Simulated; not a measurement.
# Na8C8, a composed functional: a self-consistent calculation at fixed positions

Program: an electronic-structure code (development build), plane waves with its own PAW datasets. The cell matches entry 1521140 of the Crystallography Open Database, at 1.044 times its volume per atom.

## Input

Lengths are in Å, energies in eV and positions fractional. Keys for the starting density, mixing and convergence are left out.

```yaml
crystal:
  lattice:
    - [-3.43796249, 3.43796249, 6.46203041]
    - [3.43796249, -3.43796249, 6.46203041]
    - [3.43796249, 3.43796249, -6.46203041]
  atoms:
    - { symbol: Na, position: [0.25, 0.4446, 0.1946] }
    - { symbol: Na, position: [0.4446, 0.75, 0.1946] }
    - { symbol: Na, position: [0.75, 0.0554, 0.3054] }
    - { symbol: Na, position: [0.0554, 0.25, 0.3054] }
    - { symbol: Na, position: [0.75, 0.5554, 0.8054] }
    - { symbol: Na, position: [0.5554, 0.25, 0.8054] }
    - { symbol: Na, position: [0.25, 0.9446, 0.6946] }
    - { symbol: Na, position: [0.9446, 0.75, 0.6946] }
    - { symbol: C, position: [0.4378, 0.1878, 0.3756] }
    - { symbol: C, position: [0.1878, 0.3122, 0.75] }
    - { symbol: C, position: [0.3122, 0.0622, 0.1244] }
    - { symbol: C, position: [0.0622, 0.4378, 0.75] }
    - { symbol: C, position: [0.5622, 0.8122, 0.6244] }
    - { symbol: C, position: [0.8122, 0.6878, 0.25] }
    - { symbol: C, position: [0.6878, 0.9378, 0.8756] }
    - { symbol: C, position: [0.9378, 0.5622, 0.25] }
kpoints:
  mp_grid: { grid: [3, 3, 4], shift: [0.0, 0.0, 0.0] }
magnetization:
  spin_polarized: false
scf:
  occupations: { method: fermi_dirac }
  lower_state_search: "off"
hamiltonian:
  pseudopotentials: { kind: paw }
  xc:
    exchange: { pbe: { weight: 1.0, kappa: 0.484, mu: 0.1512 } }
    correlation: pbe
basis:
  ecutwfc: 420
```

## Result

- Free energy: -13776.4811 eV per cell, -861.0301 eV per atom (its zero depends on the PAW datasets)
- Energy extrapolated to zero smearing: -13776.4811 eV per cell
- Valence electrons: 104
- k-points at the start of the run: 14
- Spin: not polarised

Electrons near each atom are the smooth valence density's integral over a sphere (radii in Å: Na 1.40, C 1.06). The spheres may overlap, only waves up to 11 Å⁻¹ are summed, and the values aren't ionic charges.

| Atom | Electrons |
|---|---|
| Na 1 | 8.27 |
| Na 2 | 8.27 |
| Na 3 | 8.27 |
| Na 4 | 8.27 |
| Na 5 | 8.27 |
| Na 6 | 8.27 |
| Na 7 | 8.27 |
| Na 8 | 8.27 |
| C 9 | 4.25 |
| C 10 | 4.25 |
| C 11 | 4.25 |
| C 12 | 4.25 |
| C 13 | 4.25 |
| C 14 | 4.25 |
| C 15 | 4.25 |
| C 16 | 4.25 |

Long-wave Fourier components of the smooth valence density, as its integral over the cell times exp(-iG·r), in electrons:

| h k l | d, Å | Re | Im |
|---|---|---|---|
| 2 0 -1 | 3.885 | -20.5 | 0.00 |
| 0 2 -1 | 3.885 | 20.5 | 0.00 |
| 1 1 0 | 3.885 | -20.5 | 0.00 |
| 1 1 -2 | 3.885 | 20.5 | 0.00 |
| 1 -1 1 | 3.438 | 34.6 | 0.00 |
| 1 -1 -1 | 3.438 | -34.6 | 0.00 |
| 2 2 -2 | 3.231 | 33.9 | 0.00 |
| 0 2 0 | 3.035 | -6.25 | 0.00 |
| 0 2 -2 | 3.035 | -6.25 | 0.00 |
| 2 0 0 | 3.035 | -6.25 | 0.00 |
| 2 0 -2 | 3.035 | -6.25 | 0.00 |
| 0 1 1 | 2.991 | -13.1 | 0.00 |
| 0 1 -2 | 2.991 | -13.1 | 0.00 |
| 1 0 1 | 2.991 | -13.1 | 0.00 |

This state isn't known to be the ground state.
